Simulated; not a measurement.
# BaCr2S4, a composed functional: a self-consistent calculation at fixed positions

Program: an electronic-structure code (development build), plane waves with its own PAW datasets. The cell is a crystal's, with a point defect. It was generated, and needn't be a real material.

## Input

Lengths are in Å, energies in eV and positions fractional. Keys for the starting density, mixing and convergence are left out.

```yaml
crystal:
  lattice:
    - [4.273846, -0.063374, 0.041537]
    - [-0.071314, 4.850118, -0.053382]
    - [0.09206, -0.105139, 9.425146]
  atoms:
    - { symbol: Ba, position: [0.250736, 0.753447, 0.320628] }
    - { symbol: Cr, position: [0.753706, 0.27652, 0.094809] }
    - { symbol: Cr, position: [0.211325, 0.766416, 0.891193] }
    - { symbol: S, position: [0.760419, 0.751654, 0.030598] }
    - { symbol: S, position: [0.265996, 0.25416, 0.947973] }
    - { symbol: S, position: [0.750785, 0.263779, 0.350598] }
    - { symbol: S, position: [0.258632, 0.764352, 0.651541] }
kpoints:
  mp_grid: { grid: [4, 4, 2], shift: [0.5, 0.0, 0.0] }
magnetization:
  spin_polarized: false
scf:
  occupations: { method: gaussian, width: 0.2673 }
  lower_state_search: "off"
hamiltonian:
  pseudopotentials: { kind: paw }
  xc: { exchange: r2scan, correlation: pbesol }
basis:
  ecutwfc: 500
```

## Result

- Free energy: -16385.4585 eV per cell, -2340.7798 eV per atom (its zero depends on the PAW datasets)
- Energy extrapolated to zero smearing: -16385.2804 eV per cell
- Valence electrons: 62
- k-points at the start of the run: 16
- Spin: not polarised

Electrons near each atom are the smooth valence density's integral over a sphere (radii in Å: Ba 1.40, Cr 1.40, S 1.32). The spheres may overlap, only waves up to 11 Å⁻¹ are summed, and the values aren't ionic charges.

| Atom | Electrons |
|---|---|
| Ba 1 | 7.33 |
| Cr 2 | 13.09 |
| Cr 3 | 13.18 |
| S 4 | 5.46 |
| S 5 | 5.34 |
| S 6 | 5.31 |
| S 7 | 5.17 |

Long-wave Fourier components of the smooth valence density, as its integral over the cell times exp(-iG·r), in electrons:

| h k l | d, Å | Re | Im |
|---|---|---|---|
| 0 0 1 | 9.422 | 21.6 | -6.05 |
| 0 1 0 | 4.848 | -0.70 | 6.09 |
| 0 0 2 | 4.711 | 7.32 | 6.19 |
| 0 1 -1 | 4.349 | 12.1 | -4.90 |
| 0 1 1 | 4.273 | -13.5 | -0.39 |
| 1 0 0 | 4.272 | 2.57 | -4.97 |
| 1 0 1 | 3.919 | 18.3 | 4.22 |
| 1 0 -1 | 3.863 | -13.8 | 1.84 |
| 0 1 -2 | 3.416 | 12.5 | -6.01 |
| 0 1 2 | 3.342 | -13.5 | -1.80 |
| 1 -1 0 | 3.252 | -22.7 | -5.62 |
| 1 0 2 | 3.195 | 19.1 | 6.47 |
| 1 1 0 | 3.160 | 22.6 | -0.67 |
| 0 0 3 | 3.141 | 6.65 | 0.65 |

This state isn't known to be the ground state.
